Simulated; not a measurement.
# Ca4Si4Mg3, r2SCAN: a self-consistent calculation at fixed positions

Program: an electronic-structure code (development build), plane waves with its own PAW datasets. The cell is a crystal's, with a point defect. It was generated, and needn't be a real material.

## Input

Lengths are in Å, energies in eV and positions fractional. Keys for the starting density, mixing and convergence are left out.

```yaml
crystal:
  lattice:
    - [7.393617, 0.031644, 0.101793]
    - [0.018754, 4.48185, 0.038761]
    - [0.113435, 0.072881, 8.334688]
  atoms:
    - { symbol: Ca, position: [0.014304, 0.25888, 0.685576] }
    - { symbol: Ca, position: [0.470301, 0.799766, 0.173665] }
    - { symbol: Ca, position: [0.52415, 0.246837, 0.855907] }
    - { symbol: Ca, position: [0.978098, 0.817166, 0.294765] }
    - { symbol: Si, position: [0.267226, 0.273373, 0.393876] }
    - { symbol: Si, position: [0.231424, 0.808325, 0.900188] }
    - { symbol: Si, position: [0.76637, 0.263872, 0.101779] }
    - { symbol: Si, position: [0.723299, 0.761629, 0.628901] }
    - { symbol: Mg, position: [0.128696, 0.31974, 0.065562] }
    - { symbol: Mg, position: [0.394577, 0.816652, 0.537923] }
    - { symbol: Mg, position: [0.845822, 0.761868, 0.961879] }
kpoints:
  mp_grid: { grid: [3, 4, 2], shift: [0.0, 0.5, 0.0] }
magnetization:
  spin_polarized: false
scf:
  occupations: { method: fermi_dirac }
  lower_state_search: "off"
hamiltonian:
  pseudopotentials: { kind: paw }
  xc: r2scan
basis:
  ecutwfc: 500
```

## Result

- Free energy: -15624.7622 eV per cell, -1420.4329 eV per atom (its zero depends on the PAW datasets)
- Energy extrapolated to zero smearing: -15624.6714 eV per cell
- Valence electrons: 86
- k-points at the start of the run: 12
- Spin: not polarised

Electrons near each atom are the smooth valence density's integral over a sphere (radii in Å: Ca 1.40, Si 1.40, Mg 1.40). The spheres may overlap, only waves up to 11 Å⁻¹ are summed, and the values aren't ionic charges.

| Atom | Electrons |
|---|---|
| Ca 1 | 8.38 |
| Ca 2 | 8.45 |
| Ca 3 | 8.47 |
| Ca 4 | 8.41 |
| Si 5 | 3.17 |
| Si 6 | 3.23 |
| Si 7 | 3.34 |
| Si 8 | 3.05 |
| Mg 9 | 9.03 |
| Mg 10 | 8.96 |
| Mg 11 | 9.08 |

Long-wave Fourier components of the smooth valence density, as its integral over the cell times exp(-iG·r), in electrons:

| h k l | d, Å | Re | Im |
|---|---|---|---|
| 0 0 1 | 8.331 | 12.7 | -0.27 |
| 1 0 0 | 7.391 | 4.26 | -4.65 |
| 1 0 1 | 5.606 | 0.21 | 4.23 |
| 1 0 -1 | 5.456 | 8.23 | 9.24 |
| 0 1 0 | 4.481 | 5.94 | 7.04 |
| 0 0 2 | 4.166 | 5.22 | -6.11 |
| 0 1 1 | 3.975 | 7.08 | -7.72 |
| 0 1 -1 | 3.918 | -16.2 | -4.32 |
| 1 1 0 | 3.846 | -10.6 | -5.96 |
| 1 -1 0 | 3.818 | 2.15 | 6.91 |
| 2 0 0 | 3.696 | 16.6 | 7.72 |
| 1 0 2 | 3.672 | -7.63 | -4.07 |
| 1 0 -2 | 3.587 | 2.74 | -1.46 |
| 1 1 1 | 3.531 | -7.93 | 10.9 |

This state isn't known to be the ground state.
